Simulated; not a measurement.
# KYS2, a composed functional: a self-consistent calculation at fixed positions

Program: an electronic-structure code (development build), plane waves with its own PAW datasets. The cell is a known structure type with other elements put in, at an estimated volume. It was generated, and needn't be a real material.

## Input

Lengths are in Å, energies in eV and positions fractional. Keys for the starting density, mixing and convergence are left out.

```yaml
crystal:
  lattice:
    - [4.092582, 0.0, 0.0]
    - [-2.046291, 3.544285, 0.0]
    - [-2.046291, 1.181428, 7.367515]
  atoms:
    - { symbol: K, position: [0.0, 0.0, 0.0] }
    - { symbol: "Y", position: [0.5, 0.5, 0.5] }
    - { symbol: S, position: [0.23463, 0.76537, 0.70389] }
    - { symbol: S, position: [0.76537, 0.23463, 0.29611] }
kpoints:
  mp_grid: { grid: [5, 5, 3], shift: [0.5, 0.5, 0.5] }
magnetization:
  spin_polarized: false
scf:
  occupations: { method: methfessel_paxton, width: 0.0367 }
  lower_state_search: "off"
hamiltonian:
  pseudopotentials: { kind: paw }
  xc: { exchange: { slater: 0.61, rpw86: 0.39 }, correlation: vwn5 }
basis:
  ecutwfc: 420
```

## Result

- Free energy: -7142.7933 eV per cell, -1785.6983 eV per atom (its zero depends on the PAW datasets)
- Energy extrapolated to zero smearing: -7142.7933 eV per cell
- Valence electrons: 32
- k-points at the start of the run: 24
- Spin: not polarised

Electrons near each atom are the smooth valence density's integral over a sphere (radii in Å: K 1.40, Y 1.40, S 1.32). The spheres may overlap, only waves up to 11 Å⁻¹ are summed, and the values aren't ionic charges.

| Atom | Electrons |
|---|---|
| K 1 | 7.85 |
| Y 2 | 8.77 |
| S 3 | 5.37 |
| S 4 | 5.37 |

Long-wave Fourier components of the smooth valence density, as its integral over the cell times exp(-iG·r), in electrons:

| h k l | d, Å | Re | Im |
|---|---|---|---|
| 0 0 1 | 7.367 | -4.51 | 0.00 |
| 0 0 2 | 3.684 | 6.22 | 0.00 |
| 0 1 0 | 3.500 | 0.32 | 0.00 |
| 1 0 0 | 3.500 | 0.32 | 0.00 |
| 1 -1 -1 | 3.500 | 0.32 | 0.00 |
| 0 1 1 | 3.375 | 5.08 | 0.00 |
| 1 -1 0 | 3.375 | 5.08 | 0.00 |
| 1 0 -1 | 3.375 | 5.08 | 0.00 |
| 0 1 -1 | 2.983 | 15.2 | 0.00 |
| 1 0 1 | 2.983 | 15.2 | 0.00 |
| 1 -1 -2 | 2.983 | 15.2 | 0.00 |
| 0 1 2 | 2.765 | 2.08 | 0.00 |
| 1 0 -2 | 2.765 | 2.08 | 0.00 |
| 1 -1 1 | 2.765 | 2.08 | 0.00 |

This state isn't known to be the ground state.
